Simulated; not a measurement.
# V4Se3K, PBE +U: a self-consistent calculation at fixed positions

Program: an electronic-structure code (development build), plane waves with its own PAW datasets. The cell is a known structure type with other elements put in, at an estimated volume. It was generated, and needn't be a real material.

## Input

Lengths are in Å, energies in eV and positions fractional. Keys for the starting density, mixing and convergence are left out.

```yaml
crystal:
  lattice:
    - [3.986745, 0.0, 0.0]
    - [0.0, 3.986745, 0.0]
    - [0.0, 0.0, 9.64247]
  atoms:
    - { symbol: V, position: [0.0, 0.5, 0.16146], spin: 2, spin_axis: [0.44721, 0.0, 0.89443] }
    - { symbol: V, position: [0.5, 0.0, 0.16146], spin: 2, spin_axis: [0.44721, 0.0, -0.89443] }
    - { symbol: V, position: [0.0, 0.5, 0.83854], spin: 2, spin_axis: [0.44721, 0.0, 0.89443] }
    - { symbol: V, position: [0.5, 0.0, 0.83854], spin: 2, spin_axis: [0.44721, 0.0, -0.89443] }
    - { symbol: Se, position: [0.5, 0.5, 0.0] }
    - { symbol: Se, position: [0.0, 0.0, 0.30109] }
    - { symbol: Se, position: [0.0, 0.0, 0.69891] }
    - { symbol: K, position: [0.5, 0.5, 0.5] }
kpoints:
  mp_grid: { grid: [5, 5, 2], shift: [0.5, 0.5, 0.5] }
magnetization:
  noncollinear: true
  spin_orbit: false
scf:
  occupations: { method: cold, width: 0.2135 }
hamiltonian:
  pseudopotentials: { kind: paw }
  xc: pbe
  hubbard:
    projectors: all-electron-ortho-atomic
    sites: [{ species: V, l: d, u_eff: 6.87 }]
basis:
  ecutwfc: 420
```

## Result

- Free energy: -29579.4679 eV per cell, -3697.4335 eV per atom (its zero depends on the PAW datasets)
- Energy extrapolated to zero smearing: -29579.4648 eV per cell
- Valence electrons: 109
- k-points at the start of the run: 15
- Spin: spinor wavefunctions
- Total spin moment of the cell: about (0.1, 0.0, 0.1) μB

Electrons near each atom are the smooth valence density's integral over a sphere (radii in Å: V 1.40, Se 1.40, K 1.40). The spheres may overlap, only waves up to 11 Å⁻¹ are summed, and the values aren't ionic charges. The spin moments are the program's own, under a smooth weight round each atom that overlaps its neighbours', so an atom can show some of a neighbour's spin and they needn't add up to the total.

| Atom | Electrons | Spin moment (x, y, z), μB |
|---|---|---|
| V 1 | 12.46 | 0.02, 0.00, 2.69 |
| V 2 | 12.45 | 0.03, 0.00, -2.65 |
| V 3 | 12.46 | 0.02, 0.00, 2.69 |
| V 4 | 12.45 | 0.03, 0.00, -2.65 |
| Se 5 | 15.57 | 0.00, 0.00, 0.02 |
| Se 6 | 15.47 | 0.00, 0.00, 0.00 |
| Se 7 | 15.47 | 0.00, 0.00, 0.00 |
| K 8 | 7.84 | 0.00, 0.00, 0.00 |

Eigenvalues of the Hubbard occupation matrices (spin and orbital together):

- V 1 3d: 0.04 0.05 0.06 0.07 0.09 0.10 0.85 0.90 0.94 0.95
- V 2 3d: 0.04 0.05 0.07 0.07 0.09 0.10 0.79 0.91 0.94 0.96
- V 3 3d: 0.04 0.05 0.06 0.07 0.09 0.10 0.85 0.90 0.94 0.95
- V 4 3d: 0.04 0.05 0.07 0.07 0.09 0.10 0.79 0.91 0.94 0.96

Long-wave Fourier components of the smooth valence density, as its integral over the cell times exp(-iG·r), in electrons:

| h k l | d, Å | Re | Im |
|---|---|---|---|
| 0 0 1 | 9.643 | 23.3 | 0.00 |
| 0 0 2 | 4.821 | -20.6 | 0.00 |
| 0 1 0 | 3.987 | 6.50 | 0.00 |
| 1 0 0 | 3.987 | 6.57 | 0.00 |
| 0 1 1 | 3.684 | -14.2 | 0.00 |
| 0 1 -1 | 3.684 | -14.2 | 0.00 |
| 1 0 1 | 3.684 | -14.2 | 0.00 |
| 1 0 -1 | 3.684 | -14.2 | 0.00 |
| 0 0 3 | 3.214 | -10.6 | 0.00 |
| 0 1 2 | 3.072 | -34.1 | 0.00 |
| 0 1 -2 | 3.072 | -34.1 | 0.00 |
| 1 0 2 | 3.072 | -34.0 | 0.00 |
| 1 0 -2 | 3.072 | -34.0 | 0.00 |
| 1 1 0 | 2.819 | 3.88 | 0.00 |

This state isn't known to be the ground state.
